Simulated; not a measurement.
# ScTi11O24, PBE +U: a self-consistent calculation at fixed positions

Program: an electronic-structure code (development build), plane waves with its own PAW datasets. The cell is a crystal's, with a point defect. It was generated, and needn't be a real material.

## Input

Lengths are in Å, energies in eV and positions fractional. Keys for the starting density, mixing and convergence are left out.

```yaml
crystal:
  lattice:
    - [4.64202018, 4.64202018, 0.0]
    - [-4.64202018, 4.64202018, 0.0]
    - [0.0, 0.0, 8.98230906]
  atoms:
    - { symbol: Sc, position: [0.012161489, 0.0, 0.0] }
    - { symbol: Ti, position: [0.0, 0.0, 0.333333333] }
    - { symbol: Ti, position: [0.0, 0.0, 0.666666667] }
    - { symbol: Ti, position: [0.5, 0.5, 0.0] }
    - { symbol: Ti, position: [0.5, 0.5, 0.333333333] }
    - { symbol: Ti, position: [0.5, 0.5, 0.666666667] }
    - { symbol: Ti, position: [0.49207293, 0.0, 0.173407372] }
    - { symbol: Ti, position: [0.5, 0.0, 0.5] }
    - { symbol: Ti, position: [0.49207293, 0.0, 0.826592628] }
    - { symbol: Ti, position: [0.0, 0.5, 0.166666667] }
    - { symbol: Ti, position: [0.0, 0.5, 0.5] }
    - { symbol: Ti, position: [0.0, 0.5, 0.833333333] }
    - { symbol: O, position: [0.304, 0.0, 0.0] }
    - { symbol: O, position: [0.304, 0.0, 0.333333333] }
    - { symbol: O, position: [0.304, 0.0, 0.666666667] }
    - { symbol: O, position: [0.804, 0.5, 0.0] }
    - { symbol: O, position: [0.804, 0.5, 0.333333333] }
    - { symbol: O, position: [0.804, 0.5, 0.666666667] }
    - { symbol: O, position: [0.696, 0.0, 0.0], spin: 1.0 }
    - { symbol: O, position: [0.696, 0.0, 0.333333333] }
    - { symbol: O, position: [0.696, 0.0, 0.666666667] }
    - { symbol: O, position: [0.196, 0.5, 0.0] }
    - { symbol: O, position: [0.196, 0.5, 0.333333333] }
    - { symbol: O, position: [0.196, 0.5, 0.666666667] }
    - { symbol: O, position: [0.5, 0.696, 0.166666667] }
    - { symbol: O, position: [0.5, 0.696, 0.5] }
    - { symbol: O, position: [0.5, 0.696, 0.833333333] }
    - { symbol: O, position: [0.0, 0.196, 0.166666667] }
    - { symbol: O, position: [0.0, 0.196, 0.5] }
    - { symbol: O, position: [0.0, 0.196, 0.833333333] }
    - { symbol: O, position: [0.5, 0.304, 0.166666667] }
    - { symbol: O, position: [0.5, 0.304, 0.5] }
    - { symbol: O, position: [0.5, 0.304, 0.833333333] }
    - { symbol: O, position: [0.0, 0.804, 0.166666667] }
    - { symbol: O, position: [0.0, 0.804, 0.5] }
    - { symbol: O, position: [0.0, 0.804, 0.833333333] }
kpoints:
  mp_grid: { grid: [3, 3, 2], shift: [0.5, 0.5, 0.0] }
magnetization:
  spin_polarized: true
scf:
  occupations: { method: gaussian, width: 0.0296 }
hamiltonian:
  pseudopotentials: { kind: paw }
  xc: pbe
  hubbard:
    projectors: all-electron-ortho-atomic
    sites: [{ species: O, l: p, u_eff: 6.31 }]
basis:
  ecutwfc: 420
```

## Result

- Free energy: -43233.9299 eV per cell, -1200.9425 eV per atom (its zero depends on the PAW datasets)
- Energy extrapolated to zero smearing: -43233.9299 eV per cell
- Valence electrons: 287
- k-points at the start of the run: 8
- Spin: collinear

Electrons near each atom are the smooth valence density's integral over a sphere (radii in Å: Sc 1.40, Ti 1.40, O 0.95). The spheres may overlap, only waves up to 11 Å⁻¹ are summed, and the values aren't ionic charges. The spin moments are the program's own, from other spheres that don't overlap.

| Atom | Electrons | Spin moment, μB |
|---|---|---|
| Sc 1 | 10.74 | -0.01 |
| Ti 2 | 11.59 | 0.00 |
| Ti 3 | 11.59 | 0.00 |
| Ti 4 | 11.59 | 0.00 |
| Ti 5 | 11.58 | 0.00 |
| Ti 6 | 11.58 | 0.00 |
| Ti 7 | 11.63 | -0.01 |
| Ti 8 | 11.59 | 0.00 |
| Ti 9 | 11.63 | -0.01 |
| Ti 10 | 11.59 | 0.00 |
| Ti 11 | 11.58 | 0.00 |
| Ti 12 | 11.59 | 0.00 |
| O 13 | 5.85 | 0.01 |
| O 14 | 5.84 | 0.00 |
| O 15 | 5.84 | 0.00 |
| O 16 | 5.82 | 0.00 |
| O 17 | 5.82 | 0.00 |
| O 18 | 5.82 | 0.00 |
| O 19 | 5.56 | 0.80 |
| O 20 | 5.82 | 0.00 |
| O 21 | 5.82 | 0.00 |
| O 22 | 5.82 | 0.00 |
| O 23 | 5.82 | 0.00 |
| O 24 | 5.82 | 0.00 |
| O 25 | 5.82 | 0.02 |
| O 26 | 5.82 | 0.00 |
| O 27 | 5.82 | 0.02 |
| O 28 | 5.83 | 0.01 |
| O 29 | 5.82 | 0.00 |
| O 30 | 5.83 | 0.01 |
| O 31 | 5.82 | 0.02 |
| O 32 | 5.82 | 0.00 |
| O 33 | 5.82 | 0.02 |
| O 34 | 5.83 | 0.01 |
| O 35 | 5.82 | 0.00 |
| O 36 | 5.83 | 0.01 |

Long-wave Fourier components of the smooth valence density, as its integral over the cell times exp(-iG·r), in electrons:

| h k l | d, Å | Re | Im |
|---|---|---|---|
| 0 0 1 | 8.982 | -1.82 | 0.00 |
| 0 1 0 | 6.565 | -1.05 | 0.00 |
| 1 0 0 | 6.565 | -0.63 | -1.88 |
| 0 1 1 | 5.300 | -1.70 | 0.00 |
| 0 1 -1 | 5.300 | -1.70 | 0.00 |
| 1 0 1 | 5.300 | -0.05 | -1.35 |
| 1 0 -1 | 5.300 | -0.05 | -1.35 |
| 1 1 0 | 4.642 | -0.75 | -1.71 |
| 1 -1 0 | 4.642 | -0.75 | -1.71 |
| 0 0 2 | 4.491 | -2.41 | 0.00 |
| 1 1 1 | 4.124 | -0.12 | -1.22 |
| 1 1 -1 | 4.124 | -0.12 | -1.22 |
| 1 -1 1 | 4.124 | -0.12 | -1.22 |
| 1 -1 -1 | 4.124 | -0.12 | -1.22 |

This state isn't known to be the ground state.
